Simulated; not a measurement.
# Sb2Os2S3O4, r2SCAN: a self-consistent calculation at fixed positions

Program: an electronic-structure code (development build), plane waves with its own PAW datasets. The cell is a crystal's, with a point defect. It was generated, and needn't be a real material.

## Input

Lengths are in Å, energies in eV and positions fractional. Keys for the starting density, mixing and convergence are left out.

```yaml
crystal:
  lattice:
    - [-0.029348, 5.48569, -0.053477]
    - [6.673012, -2.778085, 0.058444]
    - [1.44821, 0.049742, -5.976287]
  atoms:
    - { symbol: Sb, position: [0.176287, 0.993798, 0.73686] }
    - { symbol: Sb, position: [0.820466, 0.007062, 0.255951] }
    - { symbol: Os, position: [0.490244, 0.511177, 0.991001] }
    - { symbol: Os, position: [0.012621, 0.503378, 0.492805] }
    - { symbol: S, position: [0.738991, 0.398441, 0.810705] }
    - { symbol: S, position: [0.336413, 0.59823, 0.675224] }
    - { symbol: S, position: [0.656759, 0.384224, 0.313699] }
    - { symbol: O, position: [0.175708, 0.196271, 0.025687] }
    - { symbol: O, position: [0.987421, 0.800009, 0.463656] }
    - { symbol: O, position: [0.821597, 0.800574, 0.980675] }
    - { symbol: O, position: [0.025883, 0.199841, 0.52404] }
kpoints:
  mp_grid: { grid: [4, 3, 3], shift: [0.0, 0.5, 0.0] }
magnetization:
  spin_polarized: false
scf:
  occupations: { method: fermi_dirac, width: 0.0176 }
  lower_state_search: "off"
hamiltonian:
  pseudopotentials: { kind: paw }
  xc: r2scan
total_charge: 2
basis:
  ecutwfc: 500
```

## Result

- Free energy: -40792.0157 eV per cell, -3708.3651 eV per atom (its zero depends on the PAW datasets)
- Energy extrapolated to zero smearing: -40792.0132 eV per cell
- Valence electrons: 102
- k-points at the start of the run: 19
- Spin: not polarised

Electrons near each atom are the smooth valence density's integral over a sphere (radii in Å: Sb 1.40, Os 1.40, S 1.32, O 0.95). The spheres may overlap, only waves up to 11 Å⁻¹ are summed, and the values aren't ionic charges.

| Atom | Electrons |
|---|---|
| Sb 1 | 12.58 |
| Sb 2 | 12.60 |
| Os 3 | 14.72 |
| Os 4 | 14.97 |
| S 5 | 5.35 |
| S 6 | 5.66 |
| S 7 | 5.36 |
| O 8 | 5.51 |
| O 9 | 5.52 |
| O 10 | 5.51 |
| O 11 | 5.54 |

Long-wave Fourier components of the smooth valence density, as its integral over the cell times exp(-iG·r), in electrons:

| h k l | d, Å | Re | Im |
|---|---|---|---|
| 0 1 0 | 6.478 | -6.42 | -2.22 |
| 0 0 1 | 5.982 | -3.69 | 3.78 |
| 1 -1 0 | 5.078 | 21.4 | -1.50 |
| 1 0 0 | 5.024 | 20.9 | 2.30 |
| 0 1 1 | 5.010 | -2.64 | -4.15 |
| 1 0 1 | 4.068 | -6.76 | 1.23 |
| 1 -1 -1 | 4.018 | 13.6 | 0.45 |
| 0 1 -1 | 3.962 | 2.83 | 3.18 |
| 1 -1 1 | 3.740 | 39.3 | -0.49 |
| 1 0 -1 | 3.659 | -44.4 | 3.95 |
| 1 -2 0 | 3.418 | 8.97 | -1.19 |
| 1 1 0 | 3.369 | 11.6 | -1.15 |
| 0 2 0 | 3.239 | 24.7 | 0.89 |
| 1 -2 -1 | 3.213 | -31.6 | -2.45 |

This state isn't known to be the ground state.
